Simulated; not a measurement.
# Y8C8I8, a composed functional: a self-consistent calculation at fixed positions

Program: an electronic-structure code (development build), plane waves with its own PAW datasets. The cell is strained, with displaced atoms. It was generated, and needn't be a real material.

## Input

Lengths are in Å, energies in eV and positions fractional. Keys for the starting density, mixing and convergence are left out.

```yaml
crystal:
  lattice:
    - [0.048926, 7.879391, -0.102601]
    - [7.444679, -3.894301, -0.055722]
    - [0.718676, 0.141401, -10.055284]
  atoms:
    - { symbol: "Y", position: [0.086554, 0.168602, 0.852099] }
    - { symbol: "Y", position: [0.088005, 0.654073, 0.859018] }
    - { symbol: "Y", position: [0.60185, 0.16846, 0.86068] }
    - { symbol: "Y", position: [0.576471, 0.638913, 0.856458] }
    - { symbol: "Y", position: [0.431091, 0.353857, 0.139178] }
    - { symbol: "Y", position: [0.4312, 0.844716, 0.135075] }
    - { symbol: "Y", position: [0.947139, 0.350945, 0.128276] }
    - { symbol: "Y", position: [0.938395, 0.853797, 0.157838] }
    - { symbol: C, position: [0.194069, 0.431206, 0.95661] }
    - { symbol: C, position: [0.193358, 0.918602, 0.958273] }
    - { symbol: C, position: [0.720118, 0.421627, 0.965939] }
    - { symbol: C, position: [0.739835, 0.935735, 0.958391] }
    - { symbol: C, position: [0.294371, 0.096282, 0.026796] }
    - { symbol: C, position: [0.282857, 0.577589, 0.035841] }
    - { symbol: C, position: [0.805975, 0.086436, 0.025266] }
    - { symbol: C, position: [0.769221, 0.548644, 0.028328] }
    - { symbol: I, position: [0.080146, 0.184967, 0.334176] }
    - { symbol: I, position: [0.080238, 0.649272, 0.356904] }
    - { symbol: I, position: [0.609201, 0.194225, 0.3162] }
    - { symbol: I, position: [0.593519, 0.688067, 0.336498] }
    - { symbol: I, position: [0.391259, 0.325121, 0.686654] }
    - { symbol: I, position: [0.414218, 0.827921, 0.672233] }
    - { symbol: I, position: [0.938232, 0.352153, 0.684421] }
    - { symbol: I, position: [0.929009, 0.83443, 0.652356] }
kpoints:
  mp_grid: { grid: [3, 3, 2], shift: [0.0, 0.5, 0.5] }
magnetization:
  spin_polarized: false
scf:
  occupations: { method: cold, width: 0.046 }
  lower_state_search: "off"
hamiltonian:
  pseudopotentials: { kind: paw }
  xc:
    exchange: { pbe: { weight: 1.0, kappa: 1.152, mu: 0.1056 } }
    correlation: pbe
basis:
  ecutwfc: 420
```

## Result

- Free energy: -91439.6059 eV per cell, -3809.9836 eV per atom (its zero depends on the PAW datasets)
- Energy extrapolated to zero smearing: -91439.6047 eV per cell
- Valence electrons: 256
- k-points at the start of the run: 9
- Spin: not polarised

Electrons near each atom are the smooth valence density's integral over a sphere (radii in Å: Y 1.40, C 1.06, I 1.40). The spheres may overlap, only waves up to 11 Å⁻¹ are summed, and the values aren't ionic charges.

| Atom | Electrons |
|---|---|
| Y 1 | 9.11 |
| Y 2 | 9.02 |
| Y 3 | 8.99 |
| Y 4 | 8.84 |
| Y 5 | 8.94 |
| Y 6 | 8.87 |
| Y 7 | 9.06 |
| Y 8 | 8.77 |
| C 9 | 4.04 |
| C 10 | 3.73 |
| C 11 | 4.53 |
| C 12 | 4.01 |
| C 13 | 3.74 |
| C 14 | 4.00 |
| C 15 | 4.08 |
| C 16 | 4.44 |
| I 17 | 15.16 |
| I 18 | 15.11 |
| I 19 | 15.18 |
| I 20 | 15.16 |
| I 21 | 15.25 |
| I 22 | 15.17 |
| I 23 | 15.24 |
| I 24 | 15.12 |

Long-wave Fourier components of the smooth valence density, as its integral over the cell times exp(-iG·r), in electrons:

| h k l | d, Å | Re | Im |
|---|---|---|---|
| 0 0 1 | 10.041 | 18.3 | 3.55 |
| 0 1 0 | 7.442 | -7.78 | -3.57 |
| 1 0 0 | 6.992 | 7.48 | -2.58 |
| 1 -1 0 | 6.933 | -1.59 | 6.41 |
| 0 1 1 | 6.239 | -1.36 | -9.91 |
| 1 0 1 | 5.917 | 2.82 | 2.29 |
| 1 -1 -1 | 5.750 | -2.63 | 0.07 |
| 0 1 -1 | 5.749 | -0.24 | -6.89 |
| 1 -1 1 | 5.662 | -0.35 | 0.12 |
| 1 0 -1 | 5.574 | -12.8 | -0.72 |
| 0 0 2 | 5.021 | -45.8 | 5.30 |
| 0 1 2 | 4.337 | 4.09 | 2.93 |
| 1 1 0 | 4.218 | -1.88 | -0.28 |
| 1 0 2 | 4.207 | -0.33 | 1.92 |

This state isn't known to be the ground state.
